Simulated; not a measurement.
# PtMg3, r2SCAN: a self-consistent calculation at fixed positions

Program: an electronic-structure code (development build), plane waves with its own PAW datasets. The cell is a known structure type with other elements put in, at an estimated volume. It was generated, and needn't be a real material.

## Input

Lengths are in Å, energies in eV and positions fractional. Keys for the starting density, mixing and convergence are left out.

```yaml
crystal:
  lattice:
    - [0.0, 3.504493, 3.504493]
    - [3.504493, 0.0, 3.504493]
    - [3.504493, 3.504493, 0.0]
  atoms:
    - { symbol: Pt, position: [0.0, 0.0, 0.0] }
    - { symbol: Mg, position: [0.5, 0.5, 0.5] }
    - { symbol: Mg, position: [0.25, 0.25, 0.25] }
    - { symbol: Mg, position: [0.75, 0.75, 0.75] }
kpoints:
  mp_grid: { grid: [5, 5, 5], shift: [0.0, 0.0, 0.0] }
magnetization:
  spin_polarized: false
scf:
  occupations: { method: fermi_dirac }
  lower_state_search: "off"
hamiltonian:
  pseudopotentials: { kind: paw }
  xc: r2scan
basis:
  ecutwfc: 500
```

## Result

- Free energy: -18317.4669 eV per cell, -4579.3667 eV per atom (its zero depends on the PAW datasets)
- Energy extrapolated to zero smearing: -18317.4430 eV per cell
- Valence electrons: 48
- k-points at the start of the run: 10
- Spin: not polarised

Electrons near each atom are the smooth valence density's integral over a sphere (radii in Å: Pt 1.40, Mg 1.40). The spheres may overlap, only waves up to 11 Å⁻¹ are summed, and the values aren't ionic charges.

| Atom | Electrons |
|---|---|
| Pt 1 | 16.75 |
| Mg 2 | 8.77 |
| Mg 3 | 8.80 |
| Mg 4 | 8.80 |

Long-wave Fourier components of the smooth valence density, as the integral over the cell of the density times exp(-iG·r), in electrons:

| h k l | d, Å | Re | Im |
|---|---|---|---|
| 0 0 1 | 4.047 | 5.68 | 0.00 |
| 0 1 0 | 4.047 | 5.68 | 0.00 |
| 1 0 0 | 4.047 | 5.68 | 0.00 |
| 1 1 1 | 4.047 | 5.68 | 0.00 |
| 0 1 1 | 3.505 | 4.83 | 0.00 |
| 1 0 1 | 3.505 | 4.83 | 0.00 |
| 1 1 0 | 3.505 | 4.83 | 0.00 |
| 1 2 1 | 2.478 | 28.1 | 0.00 |
| 2 1 1 | 2.478 | 28.1 | 0.00 |
| 0 1 -1 | 2.478 | 28.1 | 0.00 |
| 1 0 -1 | 2.478 | 28.1 | 0.00 |
| 1 1 2 | 2.478 | 28.1 | 0.00 |
| 1 -1 0 | 2.478 | 28.1 | 0.00 |
| 0 1 2 | 2.113 | 0.98 | 0.00 |

This state isn't known to be the ground state.
